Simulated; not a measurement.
# Cl6K2Pt, r2SCAN: a self-consistent calculation at fixed positions

Program: an electronic-structure code (development build), plane waves with its own PAW datasets. The cell is disordered. It was generated, and needn't be a real material.

## Input

Lengths are in Å, energies in eV and positions fractional. Keys for the starting density, mixing and convergence are left out.

```yaml
crystal:
  lattice:
    - [5.59126, 2.112496, -0.153529]
    - [-0.093745, 5.996225, -0.000939]
    - [-0.716723, 1.520402, 7.215716]
  atoms:
    - { symbol: Cl, position: [0.999559, 0.731923, 0.514224] }
    - { symbol: Cl, position: [0.952244, 0.655282, 0.094353] }
    - { symbol: Cl, position: [0.549562, 0.72932, 0.594715] }
    - { symbol: Cl, position: [0.896677, 0.961395, 0.778601] }
    - { symbol: Cl, position: [0.211347, 0.256789, 0.536211] }
    - { symbol: Cl, position: [0.451556, 0.280758, 0.831001] }
    - { symbol: K, position: [0.655248, 0.323844, 0.292604] }
    - { symbol: K, position: [0.262944, 0.973432, 0.188192] }
    - { symbol: Pt, position: [0.942928, 0.403396, 0.817617] }
kpoints:
  mp_grid: { grid: [3, 4, 3], shift: [0.0, 0.5, 0.5] }
magnetization:
  spin_polarized: false
scf:
  occupations: { method: fermi_dirac }
  lower_state_search: "off"
hamiltonian:
  pseudopotentials: { kind: paw }
  xc: r2scan
basis:
  ecutwfc: 500
```

## Result

- Free energy: -22126.1281 eV per cell, -2458.4587 eV per atom (its zero depends on the PAW datasets)
- Energy extrapolated to zero smearing: -22125.9953 eV per cell
- Valence electrons: 78
- k-points at the start of the run: 18
- Spin: not polarised

Electrons near each atom are the smooth valence density's integral over a sphere (radii in Å: Cl 1.28, K 1.40, Pt 1.40). The spheres may overlap, only waves up to 11 Å⁻¹ are summed, and the values aren't ionic charges.

| Atom | Electrons |
|---|---|
| Cl 1 | 6.08 |
| Cl 2 | 6.13 |
| Cl 3 | 6.10 |
| Cl 4 | 6.04 |
| Cl 5 | 6.11 |
| Cl 6 | 6.08 |
| K 7 | 7.78 |
| K 8 | 7.81 |
| Pt 9 | 16.46 |

Long-wave Fourier components of the smooth valence density, as the integral over the cell of the density times exp(-iG·r), in electrons:

| h k l | d, Å | Re | Im |
|---|---|---|---|
| 0 0 1 | 7.194 | -0.56 | 13.8 |
| 1 0 0 | 5.583 | 15.9 | 3.70 |
| 0 1 0 | 5.484 | -9.06 | -7.74 |
| 0 1 1 | 4.960 | 4.09 | -13.4 |
| 1 1 0 | 4.873 | -9.34 | -6.04 |
| 1 0 -1 | 4.699 | 12.5 | -8.16 |
| 1 1 1 | 4.240 | -0.20 | -11.9 |
| 1 0 1 | 4.170 | 0.55 | 13.0 |
| 0 1 -1 | 3.938 | -7.71 | 3.90 |
| 1 1 -1 | 3.856 | -3.05 | 8.50 |
| 0 0 2 | 3.597 | -12.0 | 2.90 |
| 0 1 2 | 3.397 | 17.0 | 3.27 |
| 1 -1 0 | 3.361 | -6.03 | -12.2 |
| 1 -1 -1 | 3.336 | 6.14 | -5.39 |

This state isn't known to be the ground state.
